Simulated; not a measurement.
# SnSe3Cu2Zn, PBE with spin-orbit coupling: a self-consistent calculation at fixed positions

Program: an electronic-structure code (development build), plane waves with its own PAW datasets. The cell is a crystal's, with a point defect. It was generated, and needn't be a real material.

## Input

Lengths are in Å, energies in eV and positions fractional. Keys for the starting density, mixing and convergence are left out.

```yaml
crystal:
  lattice:
    - [-0.072129, 5.622341, -0.001047]
    - [5.801204, -0.072129, 0.028506]
    - [2.836128, 2.77615, -5.674399]
  atoms:
    - { symbol: Sn, position: [0.474137, 0.485047, 0.963493] }
    - { symbol: Se, position: [0.667193, 0.708451, 0.192882] }
    - { symbol: Se, position: [0.45063, 0.907766, 0.66712] }
    - { symbol: Se, position: [0.959814, 0.406461, 0.730559] }
    - { symbol: Cu, position: [0.783517, 0.259106, 0.508191] }
    - { symbol: Cu, position: [0.253885, 0.812903, 0.502743] }
    - { symbol: Zn, position: [0.026051, 0.03831, 0.019956] }
kpoints:
  mp_grid: { grid: [4, 4, 3], shift: [0.0, 0.5, 0.5] }
magnetization:
  noncollinear: true
  spin_orbit: true
scf:
  occupations: { method: methfessel_paxton, width: 0.1066 }
hamiltonian:
  pseudopotentials: { kind: paw_fr }
  xc: pbe
basis:
  ecutwfc: 420
```

## Result

- Free energy: -39003.9564 eV per cell, -5571.9938 eV per atom (its zero depends on the PAW datasets)
- Energy extrapolated to zero smearing: -39003.9567 eV per cell
- Valence electrons: 112
- k-points at the start of the run: 24
- Spin: spinor wavefunctions, with every site's spin moment under 0.01 μB

Electrons near each atom are the smooth valence density's integral over a sphere (radii in Å: Sn 1.40, Se 1.40, Cu 1.40, Zn 1.40). The spheres may overlap, only waves up to 11 Å⁻¹ are summed, and the values aren't ionic charges.

| Atom | Electrons |
|---|---|
| Sn 1 | 12.10 |
| Se 2 | 14.98 |
| Se 3 | 15.37 |
| Se 4 | 15.11 |
| Cu 5 | 18.29 |
| Cu 6 | 18.70 |
| Zn 7 | 11.13 |

Long-wave Fourier components of the smooth valence density, as its integral over the cell times exp(-iG·r), in electrons:

| h k l | d, Å | Re | Im |
|---|---|---|---|
| 0 0 1 | 5.688 | -16.9 | 15.6 |
| 0 1 0 | 5.188 | 1.00 | 8.51 |
| 0 1 1 | 5.146 | 2.00 | -2.03 |
| 1 0 1 | 5.040 | 9.83 | 7.59 |
| 1 0 0 | 5.039 | -4.32 | 7.41 |
| 1 -1 0 | 4.088 | -23.7 | 8.94 |
| 1 1 1 | 3.986 | -1.67 | 7.84 |
| 1 -1 1 | 3.331 | 53.5 | -27.8 |
| 1 -1 -1 | 3.309 | 60.8 | 34.6 |
| 1 1 0 | 3.275 | 21.7 | -36.8 |
| 1 1 2 | 3.254 | 43.2 | 20.5 |
| 0 1 -1 | 3.188 | -20.9 | 0.98 |
| 0 1 2 | 3.159 | 21.7 | -18.9 |
| 1 0 2 | 3.144 | 7.81 | -7.13 |

This state isn't known to be the ground state.
